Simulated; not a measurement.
# Ni5Zr2, r2SCAN: a self-consistent calculation at fixed positions

Program: an electronic-structure code (development build), plane waves with its own PAW datasets. The cell is a crystal's, with a point defect. It was generated, and needn't be a real material.

## Input

Lengths are in Å, energies in eV and positions fractional. Keys for the starting density, mixing and convergence are left out.

```yaml
crystal:
  lattice:
    - [5.512862, -0.007848, -0.078552]
    - [-2.763228, 4.641521, -0.009089]
    - [-0.063673, -0.045269, 4.165326]
  atoms:
    - { symbol: Ni, position: [0.156625, 0.831043, 0.734204] }
    - { symbol: Ni, position: [0.310392, 0.149154, 0.22934] }
    - { symbol: Ni, position: [0.176304, 0.369983, 0.748946] }
    - { symbol: Ni, position: [0.803904, 0.159109, 0.227553] }
    - { symbol: Ni, position: [0.67481, 0.828049, 0.775036] }
    - { symbol: Zr, position: [0.321313, 0.657904, 0.263524] }
    - { symbol: Zr, position: [0.65123, 0.309071, 0.716733] }
kpoints:
  mp_grid: { grid: [4, 4, 4], shift: [0.0, 0.5, 0.5] }
magnetization:
  spin_polarized: false
scf:
  occupations: { method: methfessel_paxton, width: 0.0285 }
  lower_state_search: "off"
hamiltonian:
  pseudopotentials: { kind: paw }
  xc: r2scan
basis:
  ecutwfc: 500
```

## Result

- Free energy: -37617.2621 eV per cell, -5373.8946 eV per atom (its zero depends on the PAW datasets)
- Energy extrapolated to zero smearing: -37617.2621 eV per cell
- Valence electrons: 114
- k-points at the start of the run: 32
- Spin: not polarised

Electrons near each atom are the smooth valence density's integral over a sphere (radii in Å: Ni 1.38, Zr 1.40). The spheres may overlap, only waves up to 11 Å⁻¹ are summed, and the values aren't ionic charges.

| Atom | Electrons |
|---|---|
| Ni 1 | 17.78 |
| Ni 2 | 17.76 |
| Ni 3 | 17.90 |
| Ni 4 | 17.82 |
| Ni 5 | 17.69 |
| Zr 6 | 10.26 |
| Zr 7 | 10.17 |

Long-wave Fourier components of the smooth valence density, as its integral over the cell times exp(-iG·r), in electrons:

| h k l | d, Å | Re | Im |
|---|---|---|---|
| 1 -1 0 | 4.745 | -3.34 | 13.1 |
| 1 0 0 | 4.731 | -0.79 | -13.9 |
| 0 1 0 | 4.637 | 14.5 | -10.7 |
| 0 0 1 | 4.163 | 2.59 | 15.3 |
| 1 0 -1 | 3.183 | -2.30 | -4.53 |
| 1 -1 -1 | 3.152 | 5.17 | -3.78 |
| 0 1 -1 | 3.131 | 29.3 | 9.22 |
| 1 -1 1 | 3.107 | -0.13 | 10.9 |
| 1 0 1 | 3.071 | 0.81 | 10.0 |
| 0 1 1 | 3.065 | -22.7 | -12.3 |
| 2 -1 0 | 2.756 | -27.5 | -3.98 |
| 1 -2 0 | 2.700 | -1.76 | -10.5 |
| 1 1 0 | 2.692 | -2.26 | 6.73 |
| 2 -2 0 | 2.372 | -31.9 | 6.38 |

This state isn't known to be the ground state.
